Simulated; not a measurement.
# SrHg2Ge2, PBEsol: a self-consistent calculation at fixed positions

Program: an electronic-structure code (development build), plane waves with its own PAW datasets. The cell is a known structure type with other elements put in, at an estimated volume. It was generated, and needn't be a real material.

## Input

Lengths are in Å, energies in eV and positions fractional. Keys for the starting density, mixing and convergence are left out.

```yaml
crystal:
  lattice:
    - [2.242622, 3.884331, 0.0]
    - [-2.242622, 3.884331, 0.0]
    - [0.0, 0.0, 7.450324]
  atoms:
    - { symbol: Sr, position: [0.0, 0.0, 0.0] }
    - { symbol: Hg, position: [0.3333, 0.3334, 0.6308] }
    - { symbol: Hg, position: [0.6667, 0.6666, 0.3692] }
    - { symbol: Ge, position: [0.3333, 0.3334, 0.2508] }
    - { symbol: Ge, position: [0.6667, 0.6666, 0.7492] }
kpoints:
  mp_grid: { grid: [5, 5, 3], shift: [0.0, 0.0, 0.0] }
magnetization:
  spin_polarized: false
scf:
  occupations: { method: fermi_dirac }
  lower_state_search: "off"
hamiltonian:
  pseudopotentials: { kind: paw }
  xc: pbesol
basis:
  ecutwfc: 420
```

## Result

- Free energy: -39336.0731 eV per cell, -7867.2146 eV per atom (its zero depends on the PAW datasets)
- Energy extrapolated to zero smearing: -39336.0249 eV per cell
- Valence electrons: 78
- k-points at the start of the run: 24
- Spin: not polarised

Electrons near each atom are the smooth valence density's integral over a sphere (radii in Å: Sr 1.40, Hg 1.40, Ge 1.40). The spheres may overlap, only waves up to 11 Å⁻¹ are summed, and the values aren't ionic charges.

| Atom | Electrons |
|---|---|
| Sr 1 | 8.08 |
| Hg 2 | 18.61 |
| Hg 3 | 18.61 |
| Ge 4 | 12.85 |
| Ge 5 | 12.85 |

Long-wave Fourier components of the smooth valence density, as its integral over the cell times exp(-iG·r), in electrons:

| h k l | d, Å | Re | Im |
|---|---|---|---|
| 0 0 1 | 7.450 | -16.7 | 0.00 |
| 0 1 0 | 3.884 | -19.9 | 0.00 |
| 1 0 0 | 3.884 | -19.9 | 0.00 |
| 1 1 0 | 3.884 | -19.9 | 0.00 |
| 0 0 2 | 3.725 | -17.9 | 0.00 |
| 0 1 1 | 3.444 | 14.3 | 0.00 |
| 0 1 -1 | 3.444 | 15.2 | 0.00 |
| 1 0 1 | 3.444 | 14.3 | 0.00 |
| 1 0 -1 | 3.444 | 15.2 | 0.00 |
| 1 1 1 | 3.444 | 15.2 | 0.00 |
| 1 1 -1 | 3.444 | 14.3 | 0.00 |
| 0 1 2 | 2.689 | -5.47 | 0.00 |
| 0 1 -2 | 2.689 | 33.2 | 0.00 |
| 1 0 2 | 2.689 | -5.49 | 0.00 |

This state isn't known to be the ground state.
